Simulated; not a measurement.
# Co2LaGe2, r2SCAN +U: a self-consistent calculation at fixed positions

Program: an electronic-structure code (development build), plane waves with its own PAW datasets. The cell is a known structure type with other elements put in, at an estimated volume. It was generated, and needn't be a real material.

## Input

Lengths are in Å, energies in eV and positions fractional. Keys for the starting density, mixing and convergence are left out.

```yaml
crystal:
  lattice:
    - [0.0, 4.156171, 0.0]
    - [4.156171, 0.0, 0.0]
    - [2.078085, 2.078085, -4.911838]
  atoms:
    - { symbol: Co, position: [0.75, 0.25, 0.5] }
    - { symbol: Co, position: [0.25, 0.75, 0.5] }
    - { symbol: La, position: [0.0, 0.0, 0.0] }
    - { symbol: Ge, position: [0.375, 0.375, 0.25] }
    - { symbol: Ge, position: [0.625, 0.625, 0.75] }
kpoints:
  mp_grid: { grid: [5, 5, 4], shift: [0.5, 0.5, 0.0] }
magnetization:
  spin_polarized: false
scf:
  occupations: { method: fermi_dirac }
  lower_state_search: "off"
hamiltonian:
  pseudopotentials: { kind: paw }
  xc: r2scan
  hubbard:
    projectors: all-electron-ortho-atomic
    sites: [{ species: Co, l: d, u_eff: 1.69 }]
basis:
  ecutwfc: 500
```

## Result

- Free energy: -25133.2954 eV per cell, -5026.6591 eV per atom (its zero depends on the PAW datasets)
- Energy extrapolated to zero smearing: -25133.2419 eV per cell
- Valence electrons: 73
- k-points at the start of the run: 33
- Spin: not polarised

Electrons near each atom are the smooth valence density's integral over a sphere (radii in Å: Co 1.39, La 1.40, Ge 1.40). The spheres may overlap, only waves up to 11 Å⁻¹ are summed, and the values aren't ionic charges.

| Atom | Electrons |
|---|---|
| Co 1 | 16.91 |
| Co 2 | 16.91 |
| La 3 | 8.27 |
| Ge 4 | 13.41 |
| Ge 5 | 13.41 |

Eigenvalues of the Hubbard occupation matrices (for one spin):

- Co 1 3d: 0.60 0.79 0.85 0.85 0.90
- Co 2 3d: 0.60 0.79 0.85 0.85 0.90

Long-wave Fourier components of the smooth valence density, as its integral over the cell times exp(-iG·r), in electrons:

| h k l | d, Å | Re | Im |
|---|---|---|---|
| 0 0 1 | 4.912 | -23.0 | 0.00 |
| 0 1 1 | 3.828 | -9.82 | 0.00 |
| 1 0 1 | 3.828 | -9.82 | 0.00 |
| 0 1 0 | 3.828 | -9.82 | 0.00 |
| 1 0 0 | 3.828 | -9.82 | 0.00 |
| 1 -1 0 | 2.939 | -2.15 | 0.00 |
| 1 1 1 | 2.939 | -2.15 | 0.00 |
| 0 1 2 | 2.572 | 15.4 | 0.00 |
| 0 1 -1 | 2.572 | 15.4 | 0.00 |
| 1 0 2 | 2.572 | 15.4 | 0.00 |
| 1 0 -1 | 2.572 | 15.4 | 0.00 |
| 1 1 0 | 2.522 | 25.6 | 0.00 |
| 1 -1 1 | 2.522 | 25.6 | 0.00 |
| 1 -1 -1 | 2.522 | 25.6 | 0.00 |

This state isn't known to be the ground state.
